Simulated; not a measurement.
# BiF3, a composed functional: a self-consistent calculation at fixed positions

Program: an electronic-structure code (development build), plane waves with its own PAW datasets. The cell is a slab in vacuum. It was generated, and needn't be a real material.

## Input

Lengths are in Å, energies in eV and positions fractional. Keys for the starting density, mixing and convergence are left out.

```yaml
crystal:
  lattice:
    - [4.155154, 0.0, 0.0]
    - [-2.077809, 3.593659, 0.0]
    - [0.0, 0.0, 19.44775399]
  atoms:
    - { symbol: Bi, position: [0.713945, 0.279242, 0.56293153] }
    - { symbol: F, position: [0.415592, 0.662121, 0.50103292] }
    - { symbol: F, position: [0.802008, 0.318448, 0.43706847] }
    - { symbol: F, position: [0.034815, 0.964275, 0.52787281] }
kpoints:
  mp_grid: { grid: [5, 5, 1], shift: [0.0, 0.0, 0.0] }
magnetization:
  spin_polarized: false
scf:
  occupations: { method: fermi_dirac, width: 0.029 }
  lower_state_search: "off"
hamiltonian:
  pseudopotentials: { kind: paw }
  xc:
    exchange: { pbe: { weight: 1.0, kappa: 0.497, mu: 0.115 } }
    correlation: pbe
efield:
  axis: 3
  dipole_correction: true
basis:
  ecutwfc: 420
```

## Result

- Free energy: -14592.1226 eV per cell, -3648.0307 eV per atom (its zero depends on the PAW datasets)
- Energy extrapolated to zero smearing: -14592.1226 eV per cell
- Valence electrons: 36
- k-points at the start of the run: 13
- Spin: not polarised

Electrons near each atom are the smooth valence density's integral over a sphere (radii in Å: Bi 1.40, F 0.96). The spheres may overlap, only waves up to 11 Å⁻¹ are summed, and the values aren't ionic charges.

| Atom | Electrons |
|---|---|
| Bi 1 | 12.39 |
| F 2 | 6.51 |
| F 3 | 6.43 |
| F 4 | 6.57 |

Long-wave Fourier components of the smooth valence density, as its integral over the cell times exp(-iG·r), in electrons:

| h k l | d, Å | Re | Im |
|---|---|---|---|
| 0 0 1 | 19.448 | -33.8 | 4.04 |
| 0 0 2 | 9.724 | 27.9 | -7.15 |
| 0 0 3 | 6.483 | -19.7 | 8.80 |
| 0 0 4 | 4.862 | 11.0 | -9.01 |
| 0 0 5 | 3.890 | -3.54 | 8.22 |
| 1 -1 0 | 3.597 | -8.76 | -0.92 |
| 1 0 0 | 3.597 | 0.49 | 10.2 |
| 0 1 0 | 3.594 | -1.45 | -7.99 |
| 1 -1 1 | 3.537 | 9.21 | 0.43 |
| 1 -1 -1 | 3.537 | 6.07 | 0.60 |
| 1 0 1 | 3.537 | -1.50 | -9.53 |
| 1 0 -1 | 3.537 | 0.65 | -8.46 |
| 0 1 1 | 3.534 | 2.38 | 8.05 |
| 0 1 -1 | 3.534 | 0.04 | 5.53 |

This state isn't known to be the ground state.
